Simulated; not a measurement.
# NaInO2, PBEsol: a self-consistent calculation at fixed positions

Program: an electronic-structure code (development build), plane waves with its own PAW datasets. The cell is a known structure type with other elements put in, at an estimated volume, with no exact symmetry. It was generated, and needn't be a real material.

## Input

Lengths are in Å, energies in eV and positions fractional. Keys for the starting density, mixing and convergence are left out.

```yaml
crystal:
  lattice:
    - [1.49044664, 2.60462706, -0.01458181]
    - [-1.61087761, 2.67415826, -0.00641179]
    - [0.02506546, -1.78196556, 5.59530799]
  atoms:
    - { symbol: Na, position: [0.999426, 0.985758, 0.99578] }
    - { symbol: In, position: [0.506872, 0.503289, 0.49932] }
    - { symbol: O, position: [0.213912, 0.232776, 0.685006] }
    - { symbol: O, position: [0.787382, 0.743481, 0.319507] }
kpoints:
  mp_grid: { grid: [7, 7, 3], shift: [0.5, 0.0, 0.0] }
magnetization:
  spin_polarized: false
scf:
  occupations: { method: fermi_dirac, width: 0.0105 }
  lower_state_search: "off"
hamiltonian:
  pseudopotentials: { kind: paw }
  xc: pbesol
basis:
  ecutwfc: 420
```

## Result

- Free energy: -8123.4002 eV per cell, -2030.8501 eV per atom (its zero depends on the PAW datasets)
- Energy extrapolated to zero smearing: -8123.4002 eV per cell
- Valence electrons: 34
- k-points at the start of the run: 74
- Spin: not polarised

Electrons near each atom are the smooth valence density's integral over a sphere (radii in Å: Na 1.40, In 1.40, O 0.95). The spheres may overlap, only waves up to 11 Å⁻¹ are summed, and the values aren't ionic charges.

| Atom | Electrons |
|---|---|
| Na 1 | 8.38 |
| In 2 | 12.43 |
| O 3 | 5.79 |
| O 4 | 5.81 |

Long-wave Fourier components of the smooth valence density, as the integral over the cell of the density times exp(-iG·r), in electrons:

| h k l | d, Å | Re | Im |
|---|---|---|---|
| 0 0 1 | 5.588 | -7.37 | 0.24 |
| 0 0 2 | 2.794 | 7.73 | 0.57 |
| 0 1 0 | 2.691 | -0.24 | 0.72 |
| 1 1 -1 | 2.608 | 0.91 | 0.97 |
| 0 1 -1 | 2.592 | 5.29 | -0.44 |
| 1 0 0 | 2.586 | 1.52 | 0.30 |
| 1 1 0 | 2.510 | 4.86 | -0.37 |
| 1 0 -1 | 2.507 | 4.74 | -0.52 |
| 0 1 1 | 2.286 | 18.0 | 0.97 |
| 1 1 -2 | 2.240 | 17.3 | 0.41 |
| 1 0 1 | 2.213 | 16.8 | -0.15 |
| 0 1 -2 | 2.115 | 5.01 | 0.84 |
| 1 0 -2 | 2.074 | 4.03 | 0.08 |
| 1 1 1 | 2.065 | 4.35 | 1.18 |

This state isn't known to be the ground state.
